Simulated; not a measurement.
# AuPd2LuB, r2SCAN: a self-consistent calculation at fixed positions

Program: an electronic-structure code (development build), plane waves with its own PAW datasets. The cell is a crystal's, with a point defect. It was generated, and needn't be a real material.

## Input

Lengths are in Å, energies in eV and positions fractional. Keys for the starting density, mixing and convergence are left out.

```yaml
crystal:
  lattice:
    - [4.195486, -0.022078, -0.015216]
    - [-0.022078, 4.286698, -0.010679]
    - [-0.015216, -0.010679, 4.215493]
  atoms:
    - { symbol: Au, position: [0.042724, 0.487337, 0.50508] }
    - { symbol: Pd, position: [0.458408, 0.028928, 0.44921] }
    - { symbol: Pd, position: [0.495382, 0.509313, 0.991009] }
    - { symbol: Lu, position: [0.014056, 0.945229, 0.032042] }
    - { symbol: B, position: [0.52305, 0.479704, 0.489921] }
kpoints:
  mp_grid: { grid: [4, 4, 4], shift: [0.0, 0.0, 0.5] }
magnetization:
  spin_polarized: false
scf:
  occupations: { method: cold, width: 0.0126 }
  lower_state_search: "off"
hamiltonian:
  pseudopotentials: { kind: paw }
  xc: r2scan
basis:
  ecutwfc: 500
```

## Result

- Free energy: -42036.8092 eV per cell, -8407.3618 eV per atom (its zero depends on the PAW datasets)
- Energy extrapolated to zero smearing: -42036.8091 eV per cell
- Valence electrons: 83
- k-points at the start of the run: 32
- Spin: not polarised

Electrons near each atom are the smooth valence density's integral over a sphere (radii in Å: Au 1.40, Pd 1.40, Lu 1.40, B 1.15). The spheres may overlap, only waves up to 11 Å⁻¹ are summed, and the values aren't ionic charges.

| Atom | Electrons |
|---|---|
| Au 1 | 18.32 |
| Pd 2 | 17.71 |
| Pd 3 | 17.65 |
| Lu 4 | 22.95 |
| B 5 | 3.42 |

Long-wave Fourier components of the smooth valence density, as its integral over the cell times exp(-iG·r), in electrons:

| h k l | d, Å | Re | Im |
|---|---|---|---|
| 0 1 0 | 4.287 | 2.05 | 3.66 |
| 0 0 1 | 4.215 | 3.75 | -7.40 |
| 1 0 0 | 4.195 | 4.09 | -9.50 |
| 1 -1 0 | 3.014 | 6.93 | -7.67 |
| 0 1 -1 | 3.013 | 5.81 | 17.4 |
| 0 1 1 | 2.998 | 6.72 | 1.68 |
| 1 0 -1 | 2.984 | 6.95 | 4.02 |
| 1 1 0 | 2.983 | 6.43 | 5.21 |
| 1 0 1 | 2.963 | 4.66 | 3.79 |
| 1 -1 -1 | 2.454 | 41.9 | -4.54 |
| 1 -1 1 | 2.450 | 36.4 | -4.11 |
| 1 1 -1 | 2.445 | 40.7 | 2.06 |
| 1 1 1 | 2.425 | 41.3 | 2.65 |
| 0 2 0 | 2.143 | 34.4 | 6.05 |

This state isn't known to be the ground state.
